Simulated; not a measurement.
# Sc4Fe4O12, PBE: a self-consistent calculation at fixed positions

Program: an electronic-structure code (development build), plane waves with its own PAW datasets. The cell is disordered. It was generated, and needn't be a real material.

## Input

Lengths are in Å, energies in eV and positions fractional. Keys for the starting density, mixing and convergence are left out.

```yaml
crystal:
  lattice:
    - [5.145477, 0.139565, 0.234004]
    - [-0.622498, 6.116436, -1.089767]
    - [1.8695, 0.745118, 7.049436]
  atoms:
    - { symbol: Sc, position: [0.547636, 0.198821, 0.651316] }
    - { symbol: Sc, position: [0.965968, 0.169372, 0.239797] }
    - { symbol: Sc, position: [0.115269, 0.554742, 0.529324] }
    - { symbol: Sc, position: [0.536634, 0.047211, 0.032685] }
    - { symbol: Fe, position: [0.125733, 0.39697, 0.914703] }
    - { symbol: Fe, position: [0.727344, 0.782407, 0.374335] }
    - { symbol: Fe, position: [0.049975, 0.942718, 0.817906] }
    - { symbol: Fe, position: [0.565429, 0.61751, 0.093464] }
    - { symbol: O, position: [0.241663, 0.197157, 0.463673] }
    - { symbol: O, position: [0.235509, 0.751452, 0.003546] }
    - { symbol: O, position: [0.328888, 0.663988, 0.769659] }
    - { symbol: O, position: [0.910132, 0.542749, 0.175338] }
    - { symbol: O, position: [0.723402, 0.459464, 0.43194] }
    - { symbol: O, position: [0.966573, 0.04175, 0.574128] }
    - { symbol: O, position: [0.391549, 0.843761, 0.604659] }
    - { symbol: O, position: [0.73064, 0.36668, 0.888075] }
    - { symbol: O, position: [0.67639, 0.551505, 0.75086] }
    - { symbol: O, position: [0.19279, 0.909301, 0.392289] }
    - { symbol: O, position: [0.506919, 0.044752, 0.356885] }
    - { symbol: O, position: [0.16031, 0.699902, 0.235813] }
kpoints:
  mp_grid: { grid: [4, 3, 3], shift: [0.0, 0.5, 0.0] }
magnetization:
  spin_polarized: false
scf:
  occupations: { method: fermi_dirac, width: 0.014 }
  lower_state_search: "off"
hamiltonian:
  pseudopotentials: { kind: paw }
  xc: pbe
basis:
  ecutwfc: 420
```

## Result

- Free energy: -33242.8274 eV per cell, -1662.1414 eV per atom (its zero depends on the PAW datasets)
- Energy extrapolated to zero smearing: -33242.8194 eV per cell
- Valence electrons: 180
- k-points at the start of the run: 19
- Spin: not polarised

Electrons near each atom are the smooth valence density's integral over a sphere (radii in Å: Sc 1.40, Fe 1.40, O 0.95). The spheres may overlap, only waves up to 11 Å⁻¹ are summed, and the values aren't ionic charges.

| Atom | Electrons |
|---|---|
| Sc 1 | 9.63 |
| Sc 2 | 9.53 |
| Sc 3 | 9.48 |
| Sc 4 | 9.55 |
| Fe 5 | 15.62 |
| Fe 6 | 15.79 |
| Fe 7 | 15.49 |
| Fe 8 | 15.52 |
| O 9 | 5.60 |
| O 10 | 5.54 |
| O 11 | 5.54 |
| O 12 | 5.59 |
| O 13 | 5.56 |
| O 14 | 5.54 |
| O 15 | 5.61 |
| O 16 | 5.56 |
| O 17 | 5.47 |
| O 18 | 5.55 |
| O 19 | 5.62 |
| O 20 | 5.60 |

Long-wave Fourier components of the smooth valence density, as the integral over the cell of the density times exp(-iG·r), in electrons:

| h k l | d, Å | Re | Im |
|---|---|---|---|
| 0 0 1 | 6.972 | 1.54 | -1.05 |
| 0 1 0 | 6.207 | -2.20 | 16.4 |
| 1 0 0 | 4.906 | 5.76 | -2.52 |
| 0 1 -1 | 4.814 | -28.3 | -1.67 |
| 1 0 1 | 4.723 | 15.6 | 0.04 |
| 0 1 1 | 4.477 | -3.62 | -1.36 |
| 1 -1 1 | 3.960 | 3.53 | 8.44 |
| 1 -1 0 | 3.957 | -0.93 | -0.17 |
| 1 1 0 | 3.749 | 2.10 | -13.9 |
| 1 1 1 | 3.585 | -0.46 | 13.0 |
| 1 0 -1 | 3.549 | -15.9 | -8.99 |
| 0 0 2 | 3.486 | 6.42 | 15.7 |
| 1 0 2 | 3.347 | -8.90 | 13.8 |
| 0 1 -2 | 3.139 | -8.45 | -12.1 |

This state isn't known to be the ground state. Spin polarisation was switched off, and a magnetic state may lie much lower.
